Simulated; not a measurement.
# NaO3N, BLYP: a self-consistent calculation at fixed positions

Program: an electronic-structure code (development build), plane waves with its own PAW datasets. The system is an isolated atom, molecule or cluster in a periodic box.

## Input

Lengths are in Å, energies in eV and positions fractional. Keys for the starting density, mixing and convergence are left out.

```yaml
crystal:
  lattice:
    - [11.696152, 0.0, 0.0]
    - [0.0, 11.252774, 0.0]
    - [0.0, 0.0, 11.838612]
  atoms:
    - { symbol: Na, position: [0.468898757, 0.559674775, 0.503468689], spin: 0.4 }
    - { symbol: O, position: [0.367678095, 0.603225882, 0.339412547], spin: 0.4 }
    - { symbol: "N", position: [0.490280405, 0.356968383, 0.539288335], spin: 0.4 }
    - { symbol: O, position: [0.349845438, 0.627910727, 0.660587453], spin: 0.4 }
    - { symbol: O, position: [0.650154562, 0.643031617, 0.535499644], spin: 0.4 }
kpoints:
  mp_grid: { grid: [1, 1, 1], shift: [0.0, 0.0, 0.0] }
magnetization:
  spin_polarized: true
scf:
  occupations: { method: gaussian, width: 0.0778 }
hamiltonian:
  pseudopotentials: { kind: paw }
  xc: blyp
basis:
  ecutwfc: 420
```

## Result

- Free energy: -3565.4626 eV per cell, -713.0925 eV per atom (its zero depends on the PAW datasets)
- Energy extrapolated to zero smearing: -3565.4448 eV per cell
- Valence electrons: 32
- k-points at the start of the run: 1
- Spin: collinear
- Total spin moment of the cell: about 8.0 μB

Electrons near each atom are the smooth valence density's integral over a sphere (radii in Å: Na 1.40, O 0.95, N 1.02). The spheres may overlap, only waves up to 11 Å⁻¹ are summed, and the values aren't ionic charges. The spin moments are the program's own, from other spheres that don't overlap.

| Atom | Electrons | Spin moment, μB |
|---|---|---|
| Na 1 | 8.34 | 0.00 |
| O 2 | 5.13 | 1.49 |
| N 3 | 4.06 | 2.39 |
| O 4 | 5.11 | 1.56 |
| O 5 | 5.13 | 1.50 |

Long-wave Fourier components of the smooth valence density, as its integral over the cell times exp(-iG·r), in electrons:

| h k l | d, Å | Re | Im |
|---|---|---|---|
| 0 0 1 | 11.839 | -25.3 | 2.69 |
| 1 0 0 | 11.696 | -24.1 | -6.37 |
| 0 1 0 | 11.253 | -23.4 | 12.0 |
| 1 0 1 | 8.320 | 19.2 | 0.40 |
| 1 0 -1 | 8.320 | 20.5 | 3.66 |
| 0 1 1 | 8.156 | 17.8 | -9.22 |
| 0 1 -1 | 8.156 | 19.4 | -6.89 |
| 1 1 0 | 8.109 | 20.7 | -1.37 |
| 1 -1 0 | 8.109 | 15.3 | 12.2 |
| 1 1 1 | 6.690 | -14.3 | 2.72 |
| 1 1 -1 | 6.690 | -15.5 | 1.77 |
| 1 -1 1 | 6.690 | -14.2 | -5.94 |
| 1 -1 -1 | 6.690 | -15.9 | -7.69 |
| 0 0 2 | 5.919 | 12.0 | -4.87 |

This state isn't known to be the ground state.
